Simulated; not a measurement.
# NdBaFe2O5, PBE: a self-consistent calculation at fixed positions

Program: an electronic-structure code (development build), plane waves with its own PAW datasets. The cell is a slab in vacuum. It was generated, and needn't be a real material.

## Input

Lengths are in Å, energies in eV and positions fractional. Keys for the starting density, mixing and convergence are left out.

```yaml
crystal:
  lattice:
    - [3.931594, 0.0, 0.0]
    - [-0.015137, 3.932552, 0.0]
    - [0.0, 0.0, 15.754975]
  atoms:
    - { symbol: Nd, position: [0.000792, 0.999483, 0.050769] }
    - { symbol: Ba, position: [0.006259, 0.963836, 0.293528] }
    - { symbol: Fe, position: [0.489609, 0.491567, 0.413803] }
    - { symbol: Fe, position: [0.454331, 0.498408, 0.169519] }
    - { symbol: O, position: [0.517575, 0.491898, 0.287336] }
    - { symbol: O, position: [0.501213, 0.0293, 0.436422] }
    - { symbol: O, position: [0.491327, 0.941281, 0.142075] }
    - { symbol: O, position: [0.998071, 0.495827, 0.430924] }
    - { symbol: O, position: [0.991573, 0.446637, 0.138767] }
kpoints:
  mp_grid: { grid: [5, 5, 1], shift: [0.0, 0.0, 0.0] }
magnetization:
  spin_polarized: false
scf:
  occupations: { method: fermi_dirac }
  lower_state_search: "off"
hamiltonian:
  pseudopotentials: { kind: paw }
  xc: pbe
basis:
  ecutwfc: 420
```

## Result

- Free energy: -25077.4886 eV per cell, -2786.3876 eV per atom (its zero depends on the PAW datasets)
- Energy extrapolated to zero smearing: -25077.0249 eV per cell
- Valence electrons: 86
- k-points at the start of the run: 13
- Spin: not polarised

Electrons near each atom are the smooth valence density's integral over a sphere (radii in Å: Nd 1.40, Ba 1.40, Fe 1.40, O 0.95). The spheres may overlap, only waves up to 11 Å⁻¹ are summed, and the values aren't ionic charges.

| Atom | Electrons |
|---|---|
| Nd 1 | 11.58 |
| Ba 2 | 7.41 |
| Fe 3 | 16.02 |
| Fe 4 | 16.50 |
| O 5 | 5.66 |
| O 6 | 5.50 |
| O 7 | 5.68 |
| O 8 | 5.50 |
| O 9 | 5.67 |

Long-wave Fourier components of the smooth valence density, as the integral over the cell of the density times exp(-iG·r), in electrons:

| h k l | d, Å | Re | Im |
|---|---|---|---|
| 0 0 1 | 15.755 | -0.45 | -55.1 |
| 0 0 2 | 7.878 | 2.19 | -2.77 |
| 0 0 3 | 5.252 | -12.0 | -28.8 |
| 0 0 4 | 3.939 | -15.3 | 18.9 |
| 0 1 0 | 3.933 | -17.3 | -0.82 |
| 1 0 0 | 3.932 | -16.4 | -4.08 |
| 0 1 1 | 3.816 | 12.3 | 16.7 |
| 0 1 -1 | 3.816 | 12.1 | -14.1 |
| 1 0 1 | 3.815 | 9.42 | 13.3 |
| 1 0 -1 | 3.815 | 15.9 | -15.8 |
| 0 1 2 | 3.518 | 8.75 | -6.88 |
| 0 1 -2 | 3.518 | 6.89 | 3.51 |
| 1 0 2 | 3.518 | 4.87 | -3.95 |
| 1 0 -2 | 3.518 | 9.89 | 6.34 |

This state isn't known to be the ground state. Spin polarisation was switched off, and a magnetic state may lie much lower.
